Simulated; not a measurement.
# CdCs2F6Au, PBE: a self-consistent calculation at fixed positions

Program: an electronic-structure code (development build), plane waves with its own PAW datasets. The cell is a known structure type with other elements put in, at an estimated volume. It was generated, and needn't be a real material.

## Input

Lengths are in Å, energies in eV and positions fractional. Keys for the starting density, mixing and convergence are left out.

```yaml
crystal:
  lattice:
    - [0.0, 4.737289, 4.737289]
    - [4.737289, 0.0, 4.737289]
    - [4.737289, 4.737289, 0.0]
  atoms:
    - { symbol: Cd, position: [0.5, 0.5, 0.5] }
    - { symbol: Cs, position: [0.25, 0.25, 0.25] }
    - { symbol: Cs, position: [0.75, 0.75, 0.75] }
    - { symbol: F, position: [0.77, 0.23, 0.23] }
    - { symbol: F, position: [0.23, 0.77, 0.23] }
    - { symbol: F, position: [0.23, 0.77, 0.77] }
    - { symbol: F, position: [0.77, 0.23, 0.77] }
    - { symbol: F, position: [0.23, 0.23, 0.77] }
    - { symbol: F, position: [0.77, 0.77, 0.23] }
    - { symbol: Au, position: [0.0, 0.0, 0.0] }
kpoints:
  mp_grid: { grid: [4, 4, 4], shift: [0.0, 0.0, 0.0] }
magnetization:
  spin_polarized: false
scf:
  occupations: { method: gaussian, width: 0.296 }
  lower_state_search: "off"
hamiltonian:
  pseudopotentials: { kind: paw }
  xc: pbe
basis:
  ecutwfc: 420
```

## Result

- Free energy: -37597.6101 eV per cell, -3759.7610 eV per atom (its zero depends on the PAW datasets)
- Energy extrapolated to zero smearing: -37597.5152 eV per cell
- Valence electrons: 99
- k-points at the start of the run: 8
- Spin: not polarised

Electrons near each atom are the smooth valence density's integral over a sphere (radii in Å: Cd 1.40, Cs 1.40, F 0.96, Au 1.40). The spheres may overlap, only waves up to 11 Å⁻¹ are summed, and the values aren't ionic charges.

| Atom | Electrons |
|---|---|
| Cd 1 | 18.33 |
| Cs 2 | 6.68 |
| Cs 3 | 6.68 |
| F 4 | 6.64 |
| F 5 | 6.64 |
| F 6 | 6.64 |
| F 7 | 6.64 |
| F 8 | 6.64 |
| F 9 | 6.64 |
| Au 10 | 17.66 |

Long-wave Fourier components of the smooth valence density, as its integral over the cell times exp(-iG·r), in electrons:

| h k l | d, Å | Re | Im |
|---|---|---|---|
| 0 0 1 | 5.470 | 3.75 | 0.00 |
| 0 1 0 | 5.470 | 3.75 | 0.00 |
| 1 0 0 | 5.470 | 3.75 | 0.00 |
| 1 1 1 | 5.470 | 3.75 | 0.00 |
| 0 1 1 | 4.737 | 34.0 | 0.00 |
| 1 0 1 | 4.737 | 34.0 | 0.00 |
| 1 1 0 | 4.737 | 34.0 | 0.00 |
| 0 1 -1 | 3.350 | 23.4 | 0.00 |
| 1 0 -1 | 3.350 | 23.4 | 0.00 |
| 1 1 2 | 3.350 | 23.4 | 0.00 |
| 1 2 1 | 3.350 | 23.4 | 0.00 |
| 1 -1 0 | 3.350 | 23.4 | 0.00 |
| 2 1 1 | 3.350 | 23.4 | 0.00 |
| 0 1 2 | 2.857 | -3.14 | 0.00 |

This state isn't known to be the ground state.
